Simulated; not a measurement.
# HoSb, PBE: a self-consistent calculation at fixed positions

Program: an electronic-structure code (development build), plane waves with its own PAW datasets. The cell is a known structure type with other elements put in, then strained and with its atoms displaced. It was generated, and needn't be a real material.

## Input

Lengths are in Å, energies in eV and positions fractional. Keys for the starting density, mixing and convergence are left out.

```yaml
crystal:
  lattice:
    - [-2.3e-05, 3.084517, 3.092041]
    - [3.091746, -0.002233, 3.094251]
    - [3.088304, 3.083284, 0.001209]
  atoms:
    - { symbol: Ho, position: [0.012498, 0.997403, 0.995551] }
    - { symbol: Sb, position: [0.498053, 0.49278, 0.524666] }
kpoints:
  mp_grid: { grid: [5, 5, 5], shift: [0.0, 0.5, 0.5] }
magnetization:
  spin_polarized: false
scf:
  occupations: { method: fermi_dirac }
  lower_state_search: "off"
hamiltonian:
  pseudopotentials: { kind: paw }
  xc: pbe
basis:
  ecutwfc: 420
```

## Result

- Free energy: -17803.4075 eV per cell, -8901.7038 eV per atom (its zero depends on the PAW datasets)
- Energy extrapolated to zero smearing: -17803.0657 eV per cell
- Valence electrons: 36
- k-points at the start of the run: 63
- Spin: not polarised

Electrons near each atom are the smooth valence density's integral over a sphere (radii in Å: Ho 1.40, Sb 1.40). The spheres may overlap, only waves up to 11 Å⁻¹ are summed, and the values aren't ionic charges.

| Atom | Electrons |
|---|---|
| Ho 1 | 18.93 |
| Sb 2 | 13.28 |

Long-wave Fourier components of the smooth valence density, as its integral over the cell times exp(-iG·r), in electrons:

| h k l | d, Å | Re | Im |
|---|---|---|---|
| 0 1 0 | 3.570 | 4.87 | -0.22 |
| 1 0 0 | 3.567 | 4.82 | -1.31 |
| 1 1 1 | 3.567 | 4.90 | 0.48 |
| 0 0 1 | 3.565 | 4.98 | 2.00 |
| 1 1 0 | 3.092 | 22.9 | -0.33 |
| 0 1 1 | 3.090 | 22.8 | -0.39 |
| 1 0 1 | 3.085 | 22.8 | -1.99 |
| 1 2 1 | 2.187 | 16.9 | -0.52 |
| 1 0 -1 | 2.185 | 16.7 | -0.03 |
| 0 1 -1 | 2.184 | 16.7 | 1.16 |
| 1 -1 0 | 2.184 | 16.8 | -1.20 |
| 2 1 1 | 2.184 | 16.8 | -1.72 |
| 1 1 2 | 2.182 | 16.6 | -1.67 |
| 1 2 0 | 1.865 | 3.36 | -0.94 |

This state isn't known to be the ground state.
